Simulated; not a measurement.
# Li2Au2Sn2, PBE: a self-consistent calculation at fixed positions

Program: an electronic-structure code (development build), plane waves with its own PAW datasets. The cell is strained, with displaced atoms. It was generated, and needn't be a real material.

## Input

Lengths are in Å, energies in eV and positions fractional. Keys for the starting density, mixing and convergence are left out.

```yaml
crystal:
  lattice:
    - [2.325551, 3.981758, -0.002033]
    - [-2.336984, 3.98836, 0.073929]
    - [-0.09818, 0.053651, 5.969892]
  atoms:
    - { symbol: Li, position: [0.990689, 0.017901, 0.028078] }
    - { symbol: Li, position: [0.940168, 0.037504, 0.437975] }
    - { symbol: Au, position: [0.252085, 0.269087, 0.233575] }
    - { symbol: Au, position: [0.671423, 0.693866, 0.724866] }
    - { symbol: Sn, position: [0.598109, 0.767705, 0.217024] }
    - { symbol: Sn, position: [0.381334, 0.300328, 0.700555] }
kpoints:
  mp_grid: { grid: [5, 5, 3], shift: [0.0, 0.5, 0.5] }
magnetization:
  spin_polarized: false
scf:
  occupations: { method: fermi_dirac }
  lower_state_search: "off"
hamiltonian:
  pseudopotentials: { kind: paw }
  xc: pbe
basis:
  ecutwfc: 420
```

## Result

- Free energy: -38754.9326 eV per cell, -6459.1554 eV per atom (its zero depends on the PAW datasets)
- Energy extrapolated to zero smearing: -38754.9066 eV per cell
- Valence electrons: 72
- k-points at the start of the run: 38
- Spin: not polarised

Electrons near each atom are the smooth valence density's integral over a sphere (radii in Å: Li 1.40, Au 1.40, Sn 1.40). The spheres may overlap, only waves up to 11 Å⁻¹ are summed, and the values aren't ionic charges.

| Atom | Electrons |
|---|---|
| Li 1 | 2.90 |
| Li 2 | 2.87 |
| Au 3 | 18.42 |
| Au 4 | 18.00 |
| Sn 5 | 12.98 |
| Sn 6 | 12.39 |

Long-wave Fourier components of the smooth valence density, as its integral over the cell times exp(-iG·r), in electrons:

| h k l | d, Å | Re | Im |
|---|---|---|---|
| 0 0 1 | 5.967 | -1.94 | -1.83 |
| 0 1 0 | 4.027 | -4.40 | -1.08 |
| 1 0 0 | 4.019 | -18.4 | -1.80 |
| 1 1 0 | 3.985 | -30.1 | -7.06 |
| 0 1 1 | 3.397 | -6.38 | -6.22 |
| 1 0 -1 | 3.363 | 14.5 | 5.24 |
| 1 1 1 | 3.341 | -2.94 | 2.86 |
| 1 0 1 | 3.304 | -11.0 | -6.68 |
| 1 1 -1 | 3.287 | 3.05 | -7.81 |
| 0 1 -1 | 3.282 | 9.67 | 8.85 |
| 0 0 2 | 2.983 | -33.5 | -13.4 |
| 0 1 2 | 2.441 | 7.73 | 2.05 |
| 1 0 -2 | 2.418 | 16.6 | -4.89 |
| 1 1 2 | 2.409 | 23.1 | 12.8 |

This state isn't known to be the ground state.
